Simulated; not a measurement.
# Pd2Pb4, PBE: a self-consistent calculation at fixed positions

Program: an electronic-structure code (development build), plane waves with its own PAW datasets. The cell matches entry 1524520 of the Crystallography Open Database, at 0.971 times its volume per atom.

## Input

Lengths are in Å, energies in eV and positions fractional. Keys for the starting density, mixing and convergence are left out.

```yaml
crystal:
  lattice:
    - [-3.399342, 3.399342, 2.893773]
    - [3.399342, -3.399342, 2.893773]
    - [3.399342, 3.399342, -2.893773]
  atoms:
    - { symbol: Pd, position: [0.25, 0.25, 0.0] }
    - { symbol: Pd, position: [0.75, 0.75, 0.0] }
    - { symbol: Pb, position: [0.6636, 0.1636, 0.8272] }
    - { symbol: Pb, position: [0.1636, 0.3364, 0.5] }
    - { symbol: Pb, position: [0.3364, 0.8364, 0.1728] }
    - { symbol: Pb, position: [0.8364, 0.6636, 0.5] }
kpoints:
  mp_grid: { grid: [4, 4, 4], shift: [0.0, 0.0, 0.0] }
magnetization:
  spin_polarized: false
scf:
  occupations: { method: fermi_dirac }
  lower_state_search: "off"
hamiltonian:
  pseudopotentials: { kind: paw }
  xc: pbe
basis:
  ecutwfc: 420
```

## Result

- Free energy: -61572.3787 eV per cell, -10262.0631 eV per atom (its zero depends on the PAW datasets)
- Energy extrapolated to zero smearing: -61572.3303 eV per cell
- Valence electrons: 92
- k-points at the start of the run: 13
- Spin: not polarised

Electrons near each atom are the smooth valence density's integral over a sphere (radii in Å: Pd 1.40, Pb 1.40). The spheres may overlap, only waves up to 11 Å⁻¹ are summed, and the values aren't ionic charges.

| Atom | Electrons |
|---|---|
| Pd 1 | 17.34 |
| Pd 2 | 17.34 |
| Pb 3 | 12.07 |
| Pb 4 | 12.07 |
| Pb 5 | 12.07 |
| Pb 6 | 12.07 |

Long-wave Fourier components of the smooth valence density, as its integral over the cell times exp(-iG·r), in electrons:

| h k l | d, Å | Re | Im |
|---|---|---|---|
| 0 0 1 | 4.807 | 18.8 | 0.00 |
| 1 -1 0 | 4.807 | 18.8 | 0.00 |
| 1 -1 1 | 3.399 | 9.88 | 0.00 |
| 1 -1 -1 | 3.399 | 9.88 | 0.00 |
| 1 1 -1 | 2.894 | 6.09 | 0.00 |
| 0 1 1 | 2.692 | 20.0 | 0.00 |
| 0 1 -2 | 2.692 | -20.0 | 0.00 |
| 1 0 1 | 2.692 | -20.0 | 0.00 |
| 1 0 -2 | 2.692 | 20.0 | 0.00 |
| 1 -2 0 | 2.692 | -20.0 | 0.00 |
| 1 -2 1 | 2.692 | 20.0 | 0.00 |
| 2 -1 0 | 2.692 | 20.0 | 0.00 |
| 2 -1 -1 | 2.692 | -20.0 | 0.00 |
| 0 2 -1 | 2.479 | -25.9 | 0.00 |

This state isn't known to be the ground state.
